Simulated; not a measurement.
# Mn2Sb2Cl4Br2, LDA with spin-orbit coupling: a self-consistent calculation at fixed positions

Program: an electronic-structure code (development build), plane waves with its own PAW datasets. The cell is a known structure type with other elements put in, at an estimated volume. It was generated, and needn't be a real material.

## Input

Lengths are in Å, energies in eV and positions fractional. Keys for the starting density, mixing and convergence are left out.

```yaml
crystal:
  lattice:
    - [0.0, 3.956816, 0.0]
    - [6.508726, -1.978408, 0.0]
    - [0.171881, 0.0, -9.847128]
  atoms:
    - { symbol: Mn, position: [0.0, 0.0, 0.5] }
    - { symbol: Sb, position: [0.291, 0.582, 0.8094] }
    - { symbol: Sb, position: [0.709, 0.418, 0.1906] }
    - { symbol: Cl, position: [0.924, 0.848, 0.757] }
    - { symbol: Cl, position: [0.076, 0.152, 0.243] }
    - { symbol: Br, position: [0.366, 0.732, 0.4299] }
    - { symbol: Br, position: [0.634, 0.268, 0.5701] }
    - { symbol: Cl, position: [0.36, 0.72, 0.04884] }
    - { symbol: Cl, position: [0.64, 0.28, 0.95116] }
    - { symbol: Mn, position: [0.0, 0.0, 0.0] }
kpoints:
  mp_grid: { grid: [5, 3, 2], shift: [0.5, 0.5, 0.0] }
magnetization:
  noncollinear: true
  spin_orbit: true
scf:
  occupations: { method: fermi_dirac }
hamiltonian:
  pseudopotentials: { kind: paw_fr }
  xc: lda
basis:
  ecutwfc: 420
```

## Result

- Free energy: -29919.7095 eV per cell, -2991.9710 eV per atom (its zero depends on the PAW datasets)
- Energy extrapolated to zero smearing: -29919.3358 eV per cell
- Valence electrons: 102
- k-points at the start of the run: 16
- Spin: spinor wavefunctions, with every site's spin moment under 0.01 μB

Electrons near each atom are the smooth valence density's integral over a sphere (radii in Å: Mn 1.40, Sb 1.40, Cl 1.28, Br 1.40). The spheres may overlap, only waves up to 11 Å⁻¹ are summed, and the values aren't ionic charges.

| Atom | Electrons |
|---|---|
| Mn 1 | 13.94 |
| Sb 2 | 12.90 |
| Sb 3 | 12.90 |
| Cl 4 | 6.16 |
| Cl 5 | 6.16 |
| Br 6 | 5.97 |
| Br 7 | 5.97 |
| Cl 8 | 6.15 |
| Cl 9 | 6.15 |
| Mn 10 | 13.98 |

Long-wave Fourier components of the smooth valence density, as its integral over the cell times exp(-iG·r), in electrons:

| h k l | d, Å | Re | Im |
|---|---|---|---|
| 0 0 1 | 9.847 | 11.5 | 0.00 |
| 0 1 0 | 6.508 | 8.07 | 0.00 |
| 0 1 1 | 5.473 | -20.9 | 0.00 |
| 0 1 -1 | 5.386 | 4.09 | 0.00 |
| 0 0 2 | 4.924 | 12.8 | 0.00 |
| 0 1 2 | 3.960 | 21.0 | 0.00 |
| 0 1 -2 | 3.894 | 38.6 | 0.00 |
| 1 0 0 | 3.786 | 15.0 | 0.00 |
| 1 -1 0 | 3.786 | 15.0 | 0.00 |
| 1 0 1 | 3.540 | 7.63 | 0.00 |
| 1 -1 -1 | 3.540 | 7.63 | 0.00 |
| 1 0 -1 | 3.528 | -11.8 | 0.00 |
| 1 -1 1 | 3.528 | -11.8 | 0.00 |
| 0 0 3 | 3.282 | -15.0 | 0.00 |

A later search on this cell and these settings reached a state 438 meV per atom lower, so the state above isn't the ground state.
